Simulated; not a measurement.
# Cu2Sn4, a composed functional: a self-consistent calculation at fixed positions

Program: an electronic-structure code (development build), plane waves with its own PAW datasets. The cell is disordered. It was generated, and needn't be a real material.

## Input

Lengths are in Å, energies in eV and positions fractional. Keys for the starting density, mixing and convergence are left out.

```yaml
crystal:
  lattice:
    - [5.038413, -0.403622, -0.199769]
    - [0.502936, 4.930196, 0.541422]
    - [1.880372, -0.680509, 5.494007]
  atoms:
    - { symbol: Cu, position: [0.926896, 0.079919, 0.767646] }
    - { symbol: Cu, position: [0.201197, 0.687936, 0.358796] }
    - { symbol: Sn, position: [0.617945, 0.674442, 0.615235] }
    - { symbol: Sn, position: [0.358004, 0.252658, 0.960636] }
    - { symbol: Sn, position: [0.829127, 0.549624, 0.082419] }
    - { symbol: Sn, position: [0.459516, 0.181727, 0.426505] }
kpoints:
  mp_grid: { grid: [4, 4, 3], shift: [0.0, 0.0, 0.0] }
magnetization:
  spin_polarized: false
scf:
  occupations: { method: tetrahedron }
  lower_state_search: "off"
hamiltonian:
  pseudopotentials: { kind: paw }
  xc:
    exchange: { pbe: { weight: 1.0, kappa: 0.932, mu: 0.1291 } }
    correlation: lyp
basis:
  ecutwfc: 420
```

## Result

- Free energy: -36941.4037 eV per cell, -6156.9006 eV per atom (its zero depends on the PAW datasets)
- Valence electrons: 94
- k-points at the start of the run: 26
- Spin: not polarised

Electrons near each atom are the smooth valence density's integral over a sphere (radii in Å: Cu 1.40, Sn 1.40). The spheres may overlap, only waves up to 11 Å⁻¹ are summed, and the values aren't ionic charges.

| Atom | Electrons |
|---|---|
| Cu 1 | 18.26 |
| Cu 2 | 18.27 |
| Sn 3 | 12.26 |
| Sn 4 | 12.29 |
| Sn 5 | 12.24 |
| Sn 6 | 12.29 |

Long-wave Fourier components of the smooth valence density, as its integral over the cell times exp(-iG·r), in electrons:

| h k l | d, Å | Re | Im |
|---|---|---|---|
| 0 0 1 | 5.590 | -6.83 | 3.42 |
| 0 1 0 | 4.984 | -2.77 | -0.40 |
| 1 0 0 | 4.837 | -0.09 | -2.90 |
| 1 0 1 | 4.339 | -7.55 | 14.2 |
| 0 1 1 | 3.748 | 10.2 | 2.85 |
| 0 1 -1 | 3.693 | -16.1 | -33.5 |
| 1 1 0 | 3.492 | 5.50 | 7.12 |
| 1 -1 0 | 3.450 | 5.90 | -6.36 |
| 1 1 1 | 3.310 | 1.42 | 2.71 |
| 1 -1 1 | 3.236 | -9.06 | 22.1 |
| 1 0 -1 | 3.221 | 26.3 | 1.45 |
| 1 0 2 | 2.800 | 6.32 | -4.48 |
| 0 0 2 | 2.795 | -0.40 | 12.5 |
| 1 -1 -1 | 2.706 | 27.8 | -31.4 |

This state isn't known to be the ground state.
